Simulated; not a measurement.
# Cs2Zr2Cu2Se6, PBE: a self-consistent calculation at fixed positions

Program: an electronic-structure code (development build), plane waves with its own PAW datasets. The cell matches entry 4320319 of the Crystallography Open Database, at 1.045 times its volume per atom.

## Input

Lengths are in Å, energies in eV and positions fractional. Keys for the starting density, mixing and convergence are left out.

```yaml
crystal:
  lattice:
    - [3.96078, 0.0, 0.0]
    - [1.98039, -8.037754, 0.0]
    - [0.0, 0.0, -10.366222]
  atoms:
    - { symbol: Cs, position: [0.74457, 0.51086, 0.75] }
    - { symbol: Cs, position: [0.25543, 0.48914, 0.25] }
    - { symbol: Zr, position: [0.0, 0.0, 0.0] }
    - { symbol: Zr, position: [0.0, 0.0, 0.5] }
    - { symbol: Cu, position: [0.46521, 0.06958, 0.75] }
    - { symbol: Cu, position: [0.53479, 0.93042, 0.25] }
    - { symbol: Se, position: [0.38538, 0.22924, 0.9511] }
    - { symbol: Se, position: [0.61462, 0.77076, 0.4511] }
    - { symbol: Se, position: [0.61462, 0.77076, 0.0489] }
    - { symbol: Se, position: [0.38538, 0.22924, 0.5489] }
    - { symbol: Se, position: [0.05833, 0.88334, 0.75] }
    - { symbol: Se, position: [0.94167, 0.11666, 0.25] }
kpoints:
  mp_grid: { grid: [5, 3, 2], shift: [0.0, 0.0, 0.5] }
magnetization:
  spin_polarized: false
scf:
  occupations: { method: fermi_dirac }
  lower_state_search: "off"
hamiltonian:
  pseudopotentials: { kind: paw }
  xc: pbe
basis:
  ecutwfc: 420
```

## Result

- Free energy: -65787.7410 eV per cell, -5482.3118 eV per atom (its zero depends on the PAW datasets)
- Energy extrapolated to zero smearing: -65787.7285 eV per cell
- Valence electrons: 176
- k-points at the start of the run: 8
- Spin: not polarised

Electrons near each atom are the smooth valence density's integral over a sphere (radii in Å: Cs 1.40, Zr 1.40, Cu 1.40, Se 1.40). The spheres may overlap, only waves up to 11 Å⁻¹ are summed, and the values aren't ionic charges.

| Atom | Electrons |
|---|---|
| Cs 1 | 6.70 |
| Cs 2 | 6.70 |
| Zr 3 | 9.84 |
| Zr 4 | 9.84 |
| Cu 5 | 18.60 |
| Cu 6 | 18.60 |
| Se 7 | 15.10 |
| Se 8 | 15.10 |
| Se 9 | 15.10 |
| Se 10 | 15.10 |
| Se 11 | 15.17 |
| Se 12 | 15.17 |

Long-wave Fourier components of the smooth valence density, as its integral over the cell times exp(-iG·r), in electrons:

| h k l | d, Å | Re | Im |
|---|---|---|---|
| 0 1 0 | 8.038 | 69.5 | 0.00 |
| 0 1 1 | 6.352 | 12.1 | 0.00 |
| 0 1 -1 | 6.352 | -12.1 | 0.00 |
| 0 0 2 | 5.183 | -10.5 | 0.00 |
| 0 1 2 | 4.356 | -17.5 | 0.00 |
| 0 1 -2 | 4.356 | -17.5 | 0.00 |
| 0 2 0 | 4.019 | -1.49 | 0.00 |
| 1 0 0 | 3.846 | -31.0 | 0.00 |
| 1 1 0 | 3.846 | -31.0 | 0.00 |
| 0 2 1 | 3.747 | 4.69 | 0.00 |
| 0 2 -1 | 3.747 | -4.69 | 0.00 |
| 1 0 1 | 3.606 | 17.0 | 0.00 |
| 1 0 -1 | 3.606 | -17.0 | 0.00 |
| 1 1 1 | 3.606 | -17.0 | 0.00 |

This state isn't known to be the ground state.
